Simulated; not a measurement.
# Cm2O4, PBE: a self-consistent calculation at fixed positions

Program: an electronic-structure code (development build), plane waves with its own PAW datasets. The cell is strained, with displaced atoms. It was generated, and needn't be a real material.

## Input

Lengths are in Å, energies in eV and positions fractional. Keys for the starting density, mixing and convergence are left out.

```yaml
crystal:
  lattice:
    - [-2.753259, -0.01138, 2.748827]
    - [2.764012, 0.038471, 2.75958]
    - [0.049851, 5.441247, 0.027091]
  atoms:
    - { symbol: Cm, position: [0.939048, 0.012679, 0.011835] }
    - { symbol: Cm, position: [0.536461, 0.520903, 0.510036] }
    - { symbol: O, position: [0.056174, 0.488543, 0.263223] }
    - { symbol: O, position: [0.484487, 0.978973, 0.751001] }
    - { symbol: O, position: [0.001095, 0.534925, 0.756659] }
    - { symbol: O, position: [0.522091, 0.976616, 0.243482] }
kpoints:
  mp_grid: { grid: [5, 5, 4], shift: [0.0, 0.0, 0.5] }
magnetization:
  spin_polarized: false
scf:
  occupations: { method: fermi_dirac }
  lower_state_search: "off"
hamiltonian:
  pseudopotentials: { kind: paw }
  xc: pbe
basis:
  ecutwfc: 420
```

## Result

- Free energy: -34657.3408 eV per cell, -5776.2235 eV per atom (its zero depends on the PAW datasets)
- Energy extrapolated to zero smearing: -34656.8990 eV per cell
- Valence electrons: 60
- k-points at the start of the run: 50
- Spin: not polarised

Electrons near each atom are the smooth valence density's integral over a sphere (radii in Å: Cm 1.40, O 0.95). The spheres may overlap, only waves up to 11 Å⁻¹ are summed, and the values aren't ionic charges.

| Atom | Electrons |
|---|---|
| Cm 1 | 15.56 |
| Cm 2 | 15.51 |
| O 3 | 5.60 |
| O 4 | 5.62 |
| O 5 | 5.61 |
| O 6 | 5.67 |

Long-wave Fourier components of the smooth valence density, as the integral over the cell of the density times exp(-iG·r), in electrons:

| h k l | d, Å | Re | Im |
|---|---|---|---|
| 0 0 1 | 5.440 | 0.02 | -0.13 |
| 0 1 0 | 3.905 | 0.09 | 2.79 |
| 1 0 0 | 3.890 | -0.78 | 5.59 |
| 0 1 1 | 3.203 | 19.2 | -3.31 |
| 1 0 -1 | 3.173 | 19.1 | 2.68 |
| 1 0 1 | 3.156 | 18.4 | 0.57 |
| 0 1 -1 | 3.143 | 21.7 | -0.74 |
| 1 -1 0 | 2.758 | 0.17 | 5.28 |
| 1 1 0 | 2.754 | -0.12 | 0.66 |
| 0 0 2 | 2.720 | 0.32 | -1.61 |
| 1 -1 -1 | 2.478 | -4.51 | 4.53 |
| 1 1 1 | 2.467 | 1.50 | 4.85 |
| 1 1 -1 | 2.447 | -1.29 | 4.91 |
| 1 -1 1 | 2.442 | 2.82 | 3.55 |

This state isn't known to be the ground state. Spin polarisation was switched off, and a magnetic state may lie much lower.
